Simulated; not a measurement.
# Sn8Pt2, r2SCAN: a self-consistent calculation at fixed positions

Program: an electronic-structure code (development build), plane waves with its own PAW datasets. The cell is strained, with displaced atoms. It was generated, and needn't be a real material.

## Input

Lengths are in Å, energies in eV and positions fractional. Keys for the starting density, mixing and convergence are left out.

```yaml
crystal:
  lattice:
    - [-6.367465, 0.057306, -0.00146]
    - [0.057566, -6.478835, 0.129745]
    - [-0.027485, 3.124522, 5.567299]
  atoms:
    - { symbol: Sn, position: [0.831317, 0.792621, 0.259532] }
    - { symbol: Sn, position: [0.166555, 0.451133, 0.250076] }
    - { symbol: Sn, position: [0.665064, 0.306155, 0.258537] }
    - { symbol: Sn, position: [0.320032, 0.94868, 0.24292] }
    - { symbol: Pt, position: [0.998285, 0.003428, 0.014521] }
    - { symbol: Pt, position: [0.480291, 0.503487, 0.005229] }
    - { symbol: Sn, position: [0.681796, 0.688182, 0.757307] }
    - { symbol: Sn, position: [0.320373, 0.070947, 0.746982] }
    - { symbol: Sn, position: [0.822683, 0.203662, 0.756736] }
    - { symbol: Sn, position: [0.179163, 0.55374, 0.75231] }
kpoints:
  mp_grid: { grid: [3, 3, 3], shift: [0.0, 0.5, 0.0] }
magnetization:
  spin_polarized: false
scf:
  occupations: { method: fermi_dirac }
  lower_state_search: "off"
hamiltonian:
  pseudopotentials: { kind: paw }
  xc: r2scan
basis:
  ecutwfc: 500
```

## Result

- Free energy: -73384.3449 eV per cell, -7338.4345 eV per atom (its zero depends on the PAW datasets)
- Energy extrapolated to zero smearing: -73384.2839 eV per cell
- Valence electrons: 148
- k-points at the start of the run: 14
- Spin: not polarised

Electrons near each atom are the smooth valence density's integral over a sphere (radii in Å: Sn 1.40, Pt 1.40). The spheres may overlap, only waves up to 11 Å⁻¹ are summed, and the values aren't ionic charges.

| Atom | Electrons |
|---|---|
| Sn 1 | 12.25 |
| Sn 2 | 12.29 |
| Sn 3 | 12.24 |
| Sn 4 | 12.30 |
| Pt 5 | 17.18 |
| Pt 6 | 17.26 |
| Sn 7 | 12.26 |
| Sn 8 | 12.26 |
| Sn 9 | 12.23 |
| Sn 10 | 12.28 |

Long-wave Fourier components of the smooth valence density, as the integral over the cell of the density times exp(-iG·r), in electrons:

| h k l | d, Å | Re | Im |
|---|---|---|---|
| 1 0 0 | 6.367 | 1.13 | -2.22 |
| 0 1 0 | 5.713 | -2.54 | -1.06 |
| 0 0 1 | 5.629 | 31.0 | -1.91 |
| 0 1 -1 | 5.517 | -1.91 | 1.68 |
| 1 -1 0 | 4.286 | 17.3 | -0.96 |
| 1 1 0 | 4.219 | 15.6 | 1.59 |
| 1 0 1 | 4.217 | -0.46 | -3.24 |
| 1 0 -1 | 4.217 | 0.43 | -1.06 |
| 1 -1 1 | 4.201 | 14.8 | 2.94 |
| 1 1 -1 | 4.138 | 16.2 | 1.80 |
| 0 1 1 | 3.305 | 1.52 | -0.92 |
| 0 2 -1 | 3.237 | -19.3 | 0.85 |
| 0 1 -2 | 3.191 | 1.89 | 3.56 |
| 2 0 0 | 3.183 | -17.2 | 2.34 |

This state isn't known to be the ground state.
